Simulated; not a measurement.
# Lu2Cl2O4H4, r2SCAN: a self-consistent calculation at fixed positions

Program: an electronic-structure code (development build), plane waves with its own PAW datasets. The cell is strained, with displaced atoms. It was generated, and needn't be a real material.

## Input

Lengths are in Å, energies in eV and positions fractional. Keys for the starting density, mixing and convergence are left out.

```yaml
crystal:
  lattice:
    - [6.41267, -0.050003, -0.093071]
    - [-0.028408, 3.508228, 0.008834]
    - [-1.844016, 0.029553, 6.255892]
  atoms:
    - { symbol: Lu, position: [0.267022, 0.243049, 0.110341] }
    - { symbol: Lu, position: [0.726719, 0.768172, 0.890945] }
    - { symbol: Cl, position: [0.238553, 0.750803, 0.425252] }
    - { symbol: Cl, position: [0.763686, 0.280302, 0.601116] }
    - { symbol: O, position: [0.11539, 0.746915, 0.912127] }
    - { symbol: O, position: [0.880964, 0.259705, 0.076234] }
    - { symbol: H, position: [0.132418, 0.755857, 0.776038] }
    - { symbol: H, position: [0.883413, 0.247636, 0.236229] }
    - { symbol: O, position: [0.526203, 0.772176, 0.165655] }
    - { symbol: O, position: [0.437839, 0.298327, 0.839875] }
    - { symbol: H, position: [0.627585, 0.778808, 0.284854] }
    - { symbol: H, position: [0.338608, 0.255239, 0.708772] }
kpoints:
  mp_grid: { grid: [3, 5, 3], shift: [0.5, 0.0, 0.5] }
magnetization:
  spin_polarized: false
scf:
  occupations: { method: fermi_dirac }
  lower_state_search: "off"
hamiltonian:
  pseudopotentials: { kind: paw }
  xc: r2scan
basis:
  ecutwfc: 500
```

## Result

- Free energy: -34008.0437 eV per cell, -2834.0036 eV per atom (its zero depends on the PAW datasets)
- Energy extrapolated to zero smearing: -34008.0437 eV per cell
- Valence electrons: 92
- k-points at the start of the run: 23
- Spin: not polarised

Electrons near each atom are the smooth valence density's integral over a sphere (radii in Å: Lu 1.40, Cl 1.28, O 0.95, H 0.66). The spheres may overlap, only waves up to 11 Å⁻¹ are summed, and the values aren't ionic charges.

| Atom | Electrons |
|---|---|
| Lu 1 | 22.91 |
| Lu 2 | 22.88 |
| Cl 3 | 6.29 |
| Cl 4 | 6.31 |
| O 5 | 5.99 |
| O 6 | 5.90 |
| H 7 | 1.16 |
| H 8 | 0.87 |
| O 9 | 6.01 |
| O 10 | 5.94 |
| H 11 | 1.42 |
| H 12 | 1.21 |

Long-wave Fourier components of the smooth valence density, as its integral over the cell times exp(-iG·r), in electrons:

| h k l | d, Å | Re | Im |
|---|---|---|---|
| 0 0 1 | 6.228 | 39.9 | 0.99 |
| 1 0 0 | 6.124 | -7.06 | -1.48 |
| 1 0 -1 | 5.206 | 21.5 | -0.33 |
| 1 0 1 | 3.835 | -24.4 | 0.34 |
| 0 1 0 | 3.508 | 1.06 | 0.18 |
| 1 0 -2 | 3.183 | 27.2 | 0.28 |
| 2 0 -1 | 3.142 | -20.6 | 1.42 |
| 0 0 2 | 3.114 | 8.57 | -0.04 |
| 0 1 1 | 3.063 | -13.1 | -1.92 |
| 1 -1 0 | 3.062 | 23.3 | 2.24 |
| 2 0 0 | 3.062 | -32.4 | 0.46 |
| 0 1 -1 | 3.050 | 16.9 | 0.92 |
| 1 1 0 | 3.026 | -23.4 | -0.08 |
| 1 -1 -1 | 2.931 | 20.1 | 0.75 |

This state isn't known to be the ground state.
